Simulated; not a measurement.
# Hg6Rb6, r2SCAN: a self-consistent calculation at fixed positions

Program: an electronic-structure code (development build), plane waves with its own PAW datasets. The cell is a slab in vacuum. It was generated, and needn't be a real material.

## Input

Lengths are in Å, energies in eV and positions fractional. Keys for the starting density, mixing and convergence are left out.

```yaml
crystal:
  lattice:
    - [8.168774, 0.0, 0.0]
    - [4.148304, -7.150304, 0.0]
    - [0.0, 0.0, 22.40269423]
  atoms:
    - { symbol: Hg, position: [0.998795, 0.984012, 0.45531839] }
    - { symbol: Hg, position: [0.998467, 0.005493, 0.62058135] }
    - { symbol: Hg, position: [0.352619, 0.322876, 0.47124047] }
    - { symbol: Hg, position: [0.682328, 0.653979, 0.61341541] }
    - { symbol: Hg, position: [0.683903, 0.662572, 0.46696226] }
    - { symbol: Hg, position: [0.341671, 0.268297, 0.61876932] }
    - { symbol: Rb, position: [0.679767, 0.334055, 0.54440478] }
    - { symbol: Rb, position: [0.303548, 0.68173, 0.40627483] }
    - { symbol: Rb, position: [0.027032, 0.633752, 0.53532885] }
    - { symbol: Rb, position: [0.026322, 0.368191, 0.37941865] }
    - { symbol: Rb, position: [0.331625, 0.966465, 0.53908752] }
    - { symbol: Rb, position: [0.623358, 0.048147, 0.39458988] }
kpoints:
  mp_grid: { grid: [3, 3, 1], shift: [0.0, 0.0, 0.0] }
magnetization:
  spin_polarized: false
scf:
  occupations: { method: methfessel_paxton, width: 0.1357 }
  lower_state_search: "off"
hamiltonian:
  pseudopotentials: { kind: paw }
  xc: r2scan
efield:
  axis: 3
  dipole_correction: true
basis:
  ecutwfc: 500
```

## Result

- Free energy: -102631.4725 eV per cell, -8552.6227 eV per atom (its zero depends on the PAW datasets)
- Energy extrapolated to zero smearing: -102631.4750 eV per cell
- Valence electrons: 174
- k-points at the start of the run: 5
- Spin: not polarised

Electrons near each atom are the smooth valence density's integral over a sphere (radii in Å: Hg 1.40, Rb 1.40). The spheres may overlap, only waves up to 11 Å⁻¹ are summed, and the values aren't ionic charges.

| Atom | Electrons |
|---|---|
| Hg 1 | 18.67 |
| Hg 2 | 18.55 |
| Hg 3 | 18.71 |
| Hg 4 | 18.57 |
| Hg 5 | 18.64 |
| Hg 6 | 18.54 |
| Rb 7 | 7.53 |
| Rb 8 | 7.55 |
| Rb 9 | 7.54 |
| Rb 10 | 7.48 |
| Rb 11 | 7.54 |
| Rb 12 | 7.53 |

Long-wave Fourier components of the smooth valence density, as its integral over the cell times exp(-iG·r), in electrons:

| h k l | d, Å | Re | Im |
|---|---|---|---|
| 0 0 1 | 22.403 | -148 | 17.1 |
| 0 0 2 | 11.201 | 85.3 | -20.4 |
| 0 0 3 | 7.468 | -17.4 | 4.91 |
| 0 1 0 | 7.150 | 3.90 | -2.95 |
| 1 1 0 | 7.120 | -6.47 | 0.00 |
| 1 0 0 | 7.066 | 0.77 | -0.28 |
| 0 1 1 | 6.812 | 0.46 | 4.00 |
| 0 1 -1 | 6.812 | -4.54 | -2.25 |
| 1 1 1 | 6.786 | 9.54 | -2.55 |
| 1 1 -1 | 6.786 | 0.01 | 1.27 |
| 1 0 1 | 6.739 | -0.71 | -1.21 |
| 1 0 -1 | 6.739 | 1.77 | 1.29 |
| 0 1 2 | 6.027 | -6.53 | 0.57 |
| 0 1 -2 | 6.027 | 1.67 | 6.75 |

This state isn't known to be the ground state.
